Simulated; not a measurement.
# CsBi2O4I, PBE with spin-orbit coupling: a self-consistent calculation at fixed positions

Program: an electronic-structure code (development build), plane waves with its own PAW datasets. The cell is a known structure type with other elements put in, at an estimated volume. It was generated, and needn't be a real material.

## Input

Lengths are in Å, energies in eV and positions fractional. Keys for the starting density, mixing and convergence are left out.

```yaml
crystal:
  lattice:
    - [4.15272, 0.0, 0.0]
    - [0.0, 4.15272, 0.0]
    - [0.0, 0.0, 10.02216]
  atoms:
    - { symbol: Cs, position: [0.0, 0.0, 0.0] }
    - { symbol: Bi, position: [0.5, 0.5, 0.7344] }
    - { symbol: Bi, position: [0.5, 0.5, 0.2656] }
    - { symbol: O, position: [0.5, 0.0, 0.847] }
    - { symbol: O, position: [0.0, 0.5, 0.847] }
    - { symbol: O, position: [0.5, 0.0, 0.153] }
    - { symbol: O, position: [0.0, 0.5, 0.153] }
    - { symbol: I, position: [0.0, 0.0, 0.5] }
kpoints:
  mp_grid: { grid: [4, 4, 2], shift: [0.0, 0.0, 0.0] }
magnetization:
  noncollinear: true
  spin_orbit: true
scf:
  occupations: { method: fermi_dirac }
hamiltonian:
  pseudopotentials: { kind: paw_fr }
  xc: pbe
basis:
  ecutwfc: 420
```

## Result

- Free energy: -40331.2204 eV per cell, -5041.4025 eV per atom (its zero depends on the PAW datasets)
- Energy extrapolated to zero smearing: -40331.1153 eV per cell
- Valence electrons: 80
- k-points at the start of the run: 12
- Spin: spinor wavefunctions, with every site's spin moment under 0.01 μB

Electrons near each atom are the smooth valence density's integral over a sphere (radii in Å: Cs 1.40, Bi 1.40, O 0.95, I 1.40). The spheres may overlap, only waves up to 11 Å⁻¹ are summed, and the values aren't ionic charges.

| Atom | Electrons |
|---|---|
| Cs 1 | 6.70 |
| Bi 2 | 12.58 |
| Bi 3 | 12.58 |
| O 4 | 5.50 |
| O 5 | 5.50 |
| O 6 | 5.50 |
| O 7 | 5.50 |
| I 8 | 15.07 |

Long-wave Fourier components of the smooth valence density, as its integral over the cell times exp(-iG·r), in electrons:

| h k l | d, Å | Re | Im |
|---|---|---|---|
| 0 0 1 | 10.022 | 2.70 | 0.00 |
| 0 0 2 | 5.011 | -10.1 | 0.00 |
| 0 1 0 | 4.153 | -2.71 | 0.00 |
| 1 0 0 | 4.153 | -2.71 | 0.00 |
| 0 1 1 | 3.836 | -5.65 | 0.00 |
| 0 1 -1 | 3.836 | -5.65 | 0.00 |
| 1 0 1 | 3.836 | -5.65 | 0.00 |
| 1 0 -1 | 3.836 | -5.65 | 0.00 |
| 0 0 3 | 3.341 | -20.7 | 0.00 |
| 0 1 2 | 3.197 | 30.4 | 0.00 |
| 0 1 -2 | 3.197 | 30.4 | 0.00 |
| 1 0 2 | 3.197 | 30.4 | 0.00 |
| 1 0 -2 | 3.197 | 30.4 | 0.00 |
| 1 1 0 | 2.936 | 10.4 | 0.00 |

A later search on this cell and these settings reached a state 6.3 meV per atom lower, so the state above isn't the ground state.
